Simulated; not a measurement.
# MnS2Rb, r2SCANh: a self-consistent calculation at fixed positions

Program: an electronic-structure code (development build), plane waves with its own PAW datasets. The cell is a known structure type with other elements put in, then strained and with its atoms displaced. It was generated, and needn't be a real material.

## Input

Lengths are in Å, energies in eV and positions fractional. Keys for the starting density, mixing and convergence are left out.

```yaml
crystal:
  lattice:
    - [1.983369, 3.420207, 0.000232]
    - [-1.974894, 3.415314, -0.01245]
    - [-1.953702, 1.123445, 7.459934]
  atoms:
    - { symbol: Mn, position: [0.493828, 0.009855, 0.51425] }
    - { symbol: S, position: [0.292091, 0.475098, 0.676302] }
    - { symbol: S, position: [0.717487, 0.498865, 0.344896] }
    - { symbol: Rb, position: [0.033111, 0.049693, 0.980129] }
kpoints:
  mp_grid: { grid: [3, 3, 1], shift: [0, 0, 0] }
magnetization:
  spin_polarized: false
scf:
  occupations: { method: gaussian, width: 0.0654 }
hamiltonian:
  pseudopotentials: { kind: paw }
  xc: r2scanh
basis:
  ecutwfc: 500
```

## Result

The hybrid ran on the mesh above. Its free energy and density were then corrected to a 5×6×3 mesh, by adding the change that an r2SCAN run showed between the two meshes.

- Free energy: -8993.1665 eV per cell, -2248.2916 eV per atom (its zero depends on the PAW datasets)
- Valence electrons: 36
- k-points at the start of the run: 5
- Spin: not polarised

Electrons near each atom are the smooth valence density's integral over a sphere (radii in Å: Mn 1.40, S 1.32, Rb 1.40). The spheres may overlap, only waves up to 11 Å⁻¹ are summed, and the values aren't ionic charges.

| Atom | Electrons |
|---|---|
| Mn 1 | 14.06 |
| S 2 | 5.32 |
| S 3 | 5.22 |
| Rb 4 | 7.48 |

Long-wave Fourier components of the smooth valence density, as its integral over the cell times exp(-iG·r), in electrons:

| h k l | d, Å | Re | Im |
|---|---|---|---|
| 0 0 1 | 7.468 | -11.7 | 2.55 |
| 0 0 2 | 3.734 | 12.8 | -0.29 |
| 1 0 0 | 3.392 | -7.77 | -1.40 |
| 1 1 0 | 3.381 | -5.79 | -2.07 |
| 0 1 1 | 3.379 | -2.45 | 0.80 |
| 0 1 0 | 3.279 | 9.12 | -2.63 |
| 1 0 -1 | 3.275 | 10.7 | -0.27 |
| 1 1 1 | 3.266 | 9.31 | -2.93 |
| 1 0 1 | 2.929 | 19.0 | -1.33 |
| 1 1 -1 | 2.922 | 17.2 | -1.29 |
| 0 1 2 | 2.910 | 15.9 | -2.76 |
| 0 1 -1 | 2.729 | -4.57 | -1.48 |
| 1 0 -2 | 2.718 | -2.10 | -3.27 |
| 1 1 2 | 2.713 | -2.68 | 0.69 |

This state isn't known to be the ground state.
